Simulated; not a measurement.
# AlNiTl2Dy2, PBE: a self-consistent calculation at fixed positions

Program: an electronic-structure code (development build), plane waves with its own PAW datasets. The cell is a stack of two films. It was generated, and needn't be a real material.

## Input

Lengths are in Å, energies in eV and positions fractional. Keys for the starting density, mixing and convergence are left out.

```yaml
crystal:
  lattice:
    - [3.298393, -0.002913, 0.006895]
    - [0.002913, -3.275816, -0.005027]
    - [0.025564, 0.018636, 12.223958]
  atoms:
    - { symbol: Al, position: [0.3142, 0.365868, 0.135334] }
    - { symbol: Ni, position: [0.807639, 0.870271, 0.041253] }
    - { symbol: Tl, position: [0.909371, 0.995575, 0.291264] }
    - { symbol: Tl, position: [0.883577, 0.995653, 0.678272] }
    - { symbol: Dy, position: [0.400133, 0.506865, 0.480802] }
    - { symbol: Dy, position: [0.390462, 0.507991, 0.868414] }
kpoints:
  mp_grid: { grid: [6, 6, 2], shift: [0.0, 0.5, 0.0] }
magnetization:
  spin_polarized: false
scf:
  occupations: { method: fermi_dirac }
  lower_state_search: "off"
hamiltonian:
  pseudopotentials: { kind: paw }
  xc: pbe
basis:
  ecutwfc: 420
```

## Result

- Free energy: -50470.4454 eV per cell, -8411.7409 eV per atom (its zero depends on the PAW datasets)
- Energy extrapolated to zero smearing: -50469.6758 eV per cell
- Valence electrons: 87
- k-points at the start of the run: 36
- Spin: not polarised

Electrons near each atom are the smooth valence density's integral over a sphere (radii in Å: Al 1.40, Ni 1.38, Tl 1.40, Dy 1.40). The spheres may overlap, only waves up to 11 Å⁻¹ are summed, and the values aren't ionic charges.

| Atom | Electrons |
|---|---|
| Al 1 | 2.11 |
| Ni 2 | 17.50 |
| Tl 3 | 11.47 |
| Tl 4 | 11.41 |
| Dy 5 | 17.96 |
| Dy 6 | 17.95 |

Long-wave Fourier components of the smooth valence density, as its integral over the cell times exp(-iG·r), in electrons:

| h k l | d, Å | Re | Im |
|---|---|---|---|
| 0 0 1 | 12.224 | 4.19 | 4.49 |
| 0 0 2 | 6.112 | 13.5 | 8.11 |
| 0 0 3 | 4.075 | -1.01 | -3.07 |
| 1 0 0 | 3.298 | -4.42 | 5.44 |
| 0 1 0 | 3.276 | -2.33 | 11.5 |
| 1 0 1 | 3.188 | 11.9 | 2.78 |
| 1 0 -1 | 3.181 | -3.21 | 19.5 |
| 0 1 -1 | 3.167 | 6.18 | 20.0 |
| 0 1 1 | 3.162 | 9.90 | -1.40 |
| 0 0 4 | 3.056 | 7.18 | -7.15 |
| 1 0 2 | 2.908 | 4.33 | -16.5 |
| 1 0 -2 | 2.898 | -29.8 | 13.8 |
| 0 1 -2 | 2.891 | -16.6 | 30.1 |
| 0 1 2 | 2.884 | -8.96 | -12.7 |

This state isn't known to be the ground state.
